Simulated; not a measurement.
# EuIn3Zn, PBE +U: a self-consistent calculation at fixed positions

Program: an electronic-structure code (development build), plane waves with its own PAW datasets. The cell is a known structure type with other elements put in, then strained and with its atoms displaced. It was generated, and needn't be a real material.

## Input

Lengths are in Å, energies in eV and positions fractional. Keys for the starting density, mixing and convergence are left out.

```yaml
crystal:
  lattice:
    - [-0.003766, 4.585775, -0.001432]
    - [4.583387, -0.003766, -0.000149]
    - [2.29001, 2.292932, -6.185151]
  atoms:
    - { symbol: Eu, position: [0.966475, 0.029952, 0.039218] }
    - { symbol: In, position: [0.655796, 0.607763, 0.767182] }
    - { symbol: In, position: [0.411315, 0.393976, 0.234281] }
    - { symbol: In, position: [0.749352, 0.201215, 0.505356] }
    - { symbol: Zn, position: [0.24033, 0.717755, 0.492251] }
kpoints:
  mp_grid: { grid: [4, 4, 3], shift: [0.0, 0.0, 0.0] }
magnetization:
  spin_polarized: true
scf:
  occupations: { method: fermi_dirac }
hamiltonian:
  pseudopotentials: { kind: paw }
  xc: pbe
  hubbard:
    projectors: all-electron-ortho-atomic
    sites: [{ species: Eu, l: f, u: 5.72, j: 0.6 }]
basis:
  ecutwfc: 420
```

## Result

- Free energy: -28879.7336 eV per cell, -5775.9467 eV per atom (its zero depends on the PAW datasets)
- Energy extrapolated to zero smearing: -28879.7116 eV per cell
- Valence electrons: 68
- k-points at the start of the run: 26
- Spin: collinear
- Total spin moment of the cell: about 7.0 μB

Electrons near each atom are the smooth valence density's integral over a sphere (radii in Å: Eu 1.40, In 1.40, Zn 1.40). The spheres may overlap, only waves up to 11 Å⁻¹ are summed, and the values aren't ionic charges. The spin moments are the program's own, from other spheres that don't overlap.

| Atom | Electrons | Spin moment, μB |
|---|---|---|
| Eu 1 | 14.82 | 6.94 |
| In 2 | 11.59 | -0.01 |
| In 3 | 11.62 | -0.01 |
| In 4 | 11.57 | -0.01 |
| Zn 5 | 11.15 | -0.01 |

Eigenvalues of the Hubbard occupation matrices (spin up; spin down):

- Eu 1 4f: 0.99 0.99 0.99 0.99 0.99 0.99 1.00; 0.00 0.00 0.00 0.00 0.00 0.00 0.00

Long-wave Fourier components of the smooth valence density, as its integral over the cell times exp(-iG·r), in electrons:

| h k l | d, Å | Re | Im |
|---|---|---|---|
| 0 0 1 | 6.184 | -5.72 | -3.70 |
| 1 0 1 | 4.301 | -3.47 | 2.90 |
| 1 0 0 | 4.299 | -0.96 | 5.36 |
| 0 1 1 | 4.298 | -2.49 | -5.40 |
| 0 1 0 | 4.298 | -2.08 | -1.82 |
| 1 -1 0 | 3.244 | 8.82 | 4.42 |
| 1 1 1 | 3.239 | 9.66 | -10.8 |
| 0 0 2 | 3.092 | 9.81 | -4.32 |
| 1 0 2 | 3.067 | 19.9 | -5.39 |
| 0 1 2 | 3.065 | 16.9 | -5.78 |
| 0 1 -1 | 3.065 | 17.0 | -0.60 |
| 1 0 -1 | 3.065 | 18.4 | 3.27 |
| 1 -1 1 | 2.873 | 27.2 | -2.35 |
| 1 -1 -1 | 2.873 | 22.7 | 2.13 |

This state isn't known to be the ground state.
